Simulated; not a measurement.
# C8Sc6Rh2S12P4Hg4, r2SCAN: a self-consistent calculation at fixed positions

Program: an electronic-structure code (development build), plane waves with its own PAW datasets. The cell is a stack of two films. It was generated, and needn't be a real material.

## Input

Lengths are in Å, energies in eV and positions fractional. Keys for the starting density, mixing and convergence are left out.

```yaml
crystal:
  lattice:
    - [6.464039, -0.245017, -0.091713]
    - [2.243081, 8.342343, 0.0487]
    - [-0.17226, 0.119191, 12.122126]
  atoms:
    - { symbol: C, position: [0.416561, 0.021504, 0.209924] }
    - { symbol: C, position: [0.986872, 0.393185, 0.07516] }
    - { symbol: C, position: [0.606865, 0.286264, 0.141115] }
    - { symbol: C, position: [0.507084, 0.333387, 0.012928] }
    - { symbol: Sc, position: [0.046555, 0.520072, 0.260009] }
    - { symbol: Sc, position: [0.961938, 0.786112, 0.094386] }
    - { symbol: Sc, position: [0.39389, 0.797619, 0.241914] }
    - { symbol: Sc, position: [0.618233, 0.513102, 0.1035] }
    - { symbol: C, position: [0.269204, 0.625367, 0.148205] }
    - { symbol: C, position: [0.845576, 0.998054, 0.006886] }
    - { symbol: C, position: [0.740607, 0.685526, 0.203778] }
    - { symbol: C, position: [0.659599, 0.722431, 0.076933] }
    - { symbol: Rh, position: [0.134485, 0.999728, 0.102279] }
    - { symbol: Rh, position: [0.870936, 0.31137, 0.246355] }
    - { symbol: Sc, position: [0.715604, 0.070932, 0.23087] }
    - { symbol: Sc, position: [0.28381, 0.235937, 0.120839] }
    - { symbol: S, position: [0.764843, 0.182878, 0.489336] }
    - { symbol: S, position: [0.162819, 0.480061, 0.819553] }
    - { symbol: S, position: [0.341293, 0.86714, 0.567394] }
    - { symbol: S, position: [0.729037, 0.168445, 0.891689] }
    - { symbol: S, position: [0.340469, 0.629699, 0.385082] }
    - { symbol: S, position: [0.737414, 0.924579, 0.708823] }
    - { symbol: S, position: [0.359652, 0.127062, 0.351845] }
    - { symbol: S, position: [0.767737, 0.425791, 0.679844] }
    - { symbol: S, position: [0.279877, 0.370794, 0.602774] }
    - { symbol: S, position: [0.668146, 0.67747, 0.929138] }
    - { symbol: S, position: [0.829048, 0.670184, 0.461148] }
    - { symbol: S, position: [0.214326, 0.978762, 0.782467] }
    - { symbol: P, position: [0.580492, 0.400247, 0.570879] }
    - { symbol: P, position: [0.981049, 0.695759, 0.897381] }
    - { symbol: P, position: [0.523252, 0.654676, 0.491454] }
    - { symbol: P, position: [0.913058, 0.955041, 0.81351] }
    - { symbol: Hg, position: [0.01145, 0.752434, 0.604269] }
    - { symbol: Hg, position: [0.401408, 0.053707, 0.923768] }
    - { symbol: Hg, position: [0.089217, 0.298199, 0.457015] }
    - { symbol: Hg, position: [0.496366, 0.593321, 0.789273] }
kpoints:
  mp_grid: { grid: [3, 2, 2], shift: [0.5, 0.0, 0.0] }
magnetization:
  spin_polarized: false
scf:
  occupations: { method: methfessel_paxton, width: 0.0956 }
  lower_state_search: "off"
hamiltonian:
  pseudopotentials: { kind: paw }
  xc: r2scan
basis:
  ecutwfc: 500
```

## Result

- Free energy: -96884.9179 eV per cell, -2691.2477 eV per atom (its zero depends on the PAW datasets)
- Energy extrapolated to zero smearing: -96884.9190 eV per cell
- Valence electrons: 304
- k-points at the start of the run: 8
- Spin: not polarised

Electrons near each atom are the smooth valence density's integral over a sphere (radii in Å: C 1.06, Sc 1.40, Rh 1.40, S 1.32, P 1.39, Hg 1.40). The spheres may overlap, only waves up to 11 Å⁻¹ are summed, and the values aren't ionic charges.

| Atom | Electrons |
|---|---|
| C 1 | 3.95 |
| C 2 | 3.36 |
| C 3 | 3.92 |
| C 4 | 3.58 |
| Sc 5 | 9.82 |
| Sc 6 | 10.30 |
| Sc 7 | 10.13 |
| Sc 8 | 10.54 |
| C 9 | 3.57 |
| C 10 | 3.57 |
| C 11 | 3.83 |
| C 12 | 4.05 |
| Rh 13 | 16.46 |
| Rh 14 | 16.43 |
| Sc 15 | 9.86 |
| Sc 16 | 10.11 |
| S 17 | 5.24 |
| S 18 | 5.24 |
| S 19 | 5.28 |
| S 20 | 5.40 |
| S 21 | 5.99 |
| S 22 | 5.91 |
| S 23 | 5.41 |
| S 24 | 5.77 |
| S 25 | 5.54 |
| S 26 | 5.87 |
| S 27 | 5.59 |
| S 28 | 5.60 |
| P 29 | 5.57 |
| P 30 | 4.84 |
| P 31 | 5.76 |
| P 32 | 5.84 |
| Hg 33 | 18.70 |
| Hg 34 | 18.71 |
| Hg 35 | 18.79 |
| Hg 36 | 18.75 |

Long-wave Fourier components of the smooth valence density, as the integral over the cell of the density times exp(-iG·r), in electrons:

| h k l | d, Å | Re | Im |
|---|---|---|---|
| 0 0 1 | 12.117 | 26.3 | -28.7 |
| 0 1 0 | 8.420 | -4.44 | 3.88 |
| 0 1 1 | 6.975 | -1.53 | -1.14 |
| 0 1 -1 | 6.856 | 57.4 | 3.45 |
| 1 0 0 | 6.303 | 8.54 | -7.96 |
| 0 0 2 | 6.058 | -7.62 | -30.8 |
| 1 1 0 | 5.692 | -2.58 | -20.3 |
| 1 0 -1 | 5.667 | -27.2 | 21.9 |
| 1 0 1 | 5.520 | -25.0 | -15.5 |
| 1 1 -1 | 5.186 | 24.6 | -15.8 |
| 1 1 1 | 5.120 | -17.7 | 4.56 |
| 0 1 2 | 4.961 | 30.1 | -9.39 |
| 0 1 -2 | 4.876 | -4.53 | -9.89 |
| 1 -1 0 | 4.580 | 3.45 | -13.9 |

This state isn't known to be the ground state.
